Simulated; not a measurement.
# C2Br2, r2SCAN +U: a self-consistent calculation at fixed positions

Program: an electronic-structure code (development build), plane waves with its own PAW datasets. The cell is a known structure type with other elements put in, then strained and with its atoms displaced. It was generated, and needn't be a real material.

## Input

Lengths are in Å, energies in eV and positions fractional. Keys for the starting density, mixing and convergence are left out.

```yaml
crystal:
  lattice:
    - [3.684588, 0.000654, 0.067072]
    - [1.841372, -5.341212, 0.187495]
    - [-0.076865, 0.125146, -4.108765]
  atoms:
    - { symbol: C, position: [0.403973, 0.210572, 0.743053] }
    - { symbol: C, position: [0.630203, 0.761537, 0.236834] }
    - { symbol: Br, position: [0.155789, 0.732878, 0.774492] }
    - { symbol: Br, position: [0.885026, 0.267, 0.244033] }
kpoints:
  mp_grid: { grid: [5, 4, 5], shift: [0.5, 0.0, 0.5] }
magnetization:
  spin_polarized: false
scf:
  occupations: { method: fermi_dirac, width: 0.058 }
  lower_state_search: "off"
hamiltonian:
  pseudopotentials: { kind: paw }
  xc: r2scan
  hubbard:
    projectors: all-electron-ortho-atomic
    sites: [{ species: Br, l: p, u_eff: 2.86 }]
basis:
  ecutwfc: 500
```

## Result

- Free energy: -6074.0936 eV per cell, -1518.5234 eV per atom (its zero depends on the PAW datasets)
- Energy extrapolated to zero smearing: -6074.0753 eV per cell
- Valence electrons: 22
- k-points at the start of the run: 51
- Spin: not polarised

Electrons near each atom are the smooth valence density's integral over a sphere (radii in Å: C 1.06, Br 1.40). The spheres may overlap, only waves up to 11 Å⁻¹ are summed, and the values aren't ionic charges.

| Atom | Electrons |
|---|---|
| C 1 | 2.83 |
| C 2 | 2.85 |
| Br 3 | 5.91 |
| Br 4 | 5.91 |

Eigenvalues of the Hubbard occupation matrices (for one spin):

- Br 3 4p: 0.78 0.82 0.86
- Br 4 4p: 0.80 0.83 0.84

Long-wave Fourier components of the smooth valence density, as its integral over the cell times exp(-iG·r), in electrons:

| h k l | d, Å | Re | Im |
|---|---|---|---|
| 0 1 0 | 5.334 | -0.11 | 0.08 |
| 0 0 1 | 4.101 | 0.91 | -0.03 |
| 1 0 0 | 3.483 | 1.05 | -0.21 |
| 1 1 0 | 3.479 | 1.11 | -0.52 |
| 0 1 -1 | 3.349 | 2.06 | 0.27 |
| 0 1 1 | 3.162 | -1.94 | 0.99 |
| 1 1 -1 | 2.727 | 5.88 | -0.44 |
| 1 0 -1 | 2.676 | -5.25 | 0.59 |
| 0 2 0 | 2.667 | -7.45 | -0.55 |
| 1 0 1 | 2.635 | 5.58 | -0.73 |
| 1 1 1 | 2.585 | -4.82 | 0.45 |
| 1 -1 0 | 2.561 | -1.54 | 0.11 |
| 1 2 0 | 2.556 | -1.48 | 0.51 |
| 0 2 -1 | 2.299 | -1.79 | -0.20 |

This state isn't known to be the ground state.
